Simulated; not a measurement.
# Fe2W2O8, PBE +U: a self-consistent calculation at fixed positions

Program: an electronic-structure code (development build), plane waves with its own PAW datasets. The cell matches entry 9008124 of the Crystallography Open Database, at 1.003 times its volume per atom.

## Input

Lengths are in Å, energies in eV and positions fractional. Keys for the starting density, mixing and convergence are left out.

```yaml
crystal:
  lattice:
    - [4.73465043, 0.0, 0.0]
    - [0.0, 5.70860706, 0.0]
    - [0.0, 0.0, 4.95686869]
  atoms:
    - { symbol: Fe, position: [0.5, 0.6744, 0.25], spin: 4.0 }
    - { symbol: Fe, position: [0.5, 0.3256, 0.75], spin: -4.0 }
    - { symbol: W, position: [0.0, 0.1799, 0.25], spin: 1.0 }
    - { symbol: W, position: [0.0, 0.8201, 0.75], spin: -1.0 }
    - { symbol: O, position: [0.2159, 0.105, 0.566] }
    - { symbol: O, position: [0.7841, 0.105, 0.934] }
    - { symbol: O, position: [0.7841, 0.895, 0.434] }
    - { symbol: O, position: [0.2159, 0.895, 0.066] }
    - { symbol: O, position: [0.2538, 0.3744, 0.1096] }
    - { symbol: O, position: [0.7462, 0.3744, 0.3904] }
    - { symbol: O, position: [0.7462, 0.6256, 0.8904] }
    - { symbol: O, position: [0.2538, 0.6256, 0.6096] }
kpoints:
  mp_grid: { grid: [4, 3, 4], shift: [0.5, 0.0, 0.5] }
magnetization:
  spin_polarized: true
scf:
  occupations: { method: fermi_dirac }
hamiltonian:
  pseudopotentials: { kind: paw }
  xc: pbe
  hubbard:
    projectors: all-electron-ortho-atomic
    sites: [{ species: Fe, l: d, u_eff: 3.61 }]
basis:
  ecutwfc: 420
```

## Result

- Free energy: -34269.8049 eV per cell, -2855.8171 eV per atom (its zero depends on the PAW datasets)
- Energy extrapolated to zero smearing: -34269.8048 eV per cell
- Valence electrons: 108
- k-points at the start of the run: 16
- Spin: collinear
- Total spin moment of the cell: about 0.0 μB

Electrons near each atom are the smooth valence density's integral over a sphere (radii in Å: Fe 1.40, W 1.40, O 0.95). The spheres may overlap, only waves up to 11 Å⁻¹ are summed, and the values aren't ionic charges. The spin moments are the program's own, from other spheres that don't overlap.

| Atom | Electrons | Spin moment, μB |
|---|---|---|
| Fe 1 | 15.33 | 3.39 |
| Fe 2 | 15.33 | -3.39 |
| W 3 | 13.70 | -0.01 |
| W 4 | 13.70 | 0.01 |
| O 5 | 5.80 | -0.02 |
| O 6 | 5.80 | -0.02 |
| O 7 | 5.80 | 0.02 |
| O 8 | 5.80 | 0.02 |
| O 9 | 5.81 | 0.00 |
| O 10 | 5.81 | 0.00 |
| O 11 | 5.81 | 0.00 |
| O 12 | 5.81 | 0.00 |

Long-wave Fourier components of the smooth valence density, as the integral over the cell of the density times exp(-iG·r), in electrons:

| h k l | d, Å | Re | Im |
|---|---|---|---|
| 0 1 0 | 5.709 | -1.51 | 0.00 |
| 1 0 0 | 4.735 | -2.55 | 0.00 |
| 0 1 1 | 3.743 | 2.35 | 0.00 |
| 0 1 -1 | 3.743 | -2.35 | 0.00 |
| 1 1 0 | 3.644 | 22.2 | 0.00 |
| 1 -1 0 | 3.644 | 22.2 | 0.00 |
| 1 1 1 | 2.936 | -31.2 | 0.00 |
| 1 1 -1 | 2.936 | 31.3 | 0.00 |
| 1 -1 1 | 2.936 | 31.2 | 0.00 |
| 1 -1 -1 | 2.936 | -31.3 | 0.00 |
| 0 2 0 | 2.854 | -17.4 | 0.00 |
| 0 0 2 | 2.478 | -17.8 | 0.00 |
| 0 2 1 | 2.474 | -9.28 | 0.00 |
| 0 2 -1 | 2.474 | 9.28 | 0.00 |

This state isn't known to be the ground state.
